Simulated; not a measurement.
# STh, PBE: a self-consistent calculation at fixed positions

Program: an electronic-structure code (development build), plane waves with its own PAW datasets. The cell matches entry 1538652 of the Crystallography Open Database, at 1.022 times its volume per atom.

## Input

Lengths are in Å, energies in eV and positions fractional. Keys for the starting density, mixing and convergence are left out.

```yaml
crystal:
  lattice:
    - [0.0, 2.856045, 2.856045]
    - [2.856045, 0.0, 2.856045]
    - [2.856045, 2.856045, 0.0]
  atoms:
    - { symbol: S, position: [0.0, 0.0, 0.0] }
    - { symbol: Th, position: [0.5, 0.5, 0.5] }
kpoints:
  mp_grid: { grid: [6, 6, 6], shift: [0.0, 0.0, 0.0] }
magnetization:
  spin_polarized: false
scf:
  occupations: { method: fermi_dirac }
  lower_state_search: "off"
hamiltonian:
  pseudopotentials: { kind: paw }
  xc: pbe
basis:
  ecutwfc: 420
```

## Result

- Free energy: -14139.4250 eV per cell, -7069.7125 eV per atom (its zero depends on the PAW datasets)
- Energy extrapolated to zero smearing: -14139.3908 eV per cell
- Valence electrons: 18
- k-points at the start of the run: 16
- Spin: not polarised

Electrons near each atom are the smooth valence density's integral over a sphere (radii in Å: S 1.32, Th 1.40). The spheres may overlap, only waves up to 11 Å⁻¹ are summed, and the values aren't ionic charges.

| Atom | Electrons |
|---|---|
| S 1 | 5.58 |
| Th 2 | 8.63 |

Long-wave Fourier components of the smooth valence density, as its integral over the cell times exp(-iG·r), in electrons:

| h k l | d, Å | Re | Im |
|---|---|---|---|
| 0 0 1 | 3.298 | -1.52 | 0.00 |
| 0 1 0 | 3.298 | -1.52 | 0.00 |
| 1 0 0 | 3.298 | -1.52 | 0.00 |
| 1 1 1 | 3.298 | -1.52 | 0.00 |
| 0 1 1 | 2.856 | 5.82 | 0.00 |
| 1 0 1 | 2.856 | 5.82 | 0.00 |
| 1 1 0 | 2.856 | 5.82 | 0.00 |
| 0 1 -1 | 2.019 | 1.97 | 0.00 |
| 1 0 -1 | 2.019 | 1.97 | 0.00 |
| 1 1 2 | 2.019 | 1.97 | 0.00 |
| 1 2 1 | 2.019 | 1.97 | 0.00 |
| 1 -1 0 | 2.019 | 1.97 | 0.00 |
| 2 1 1 | 2.019 | 1.97 | 0.00 |
| 0 1 2 | 1.722 | -0.06 | 0.00 |

This state isn't known to be the ground state.
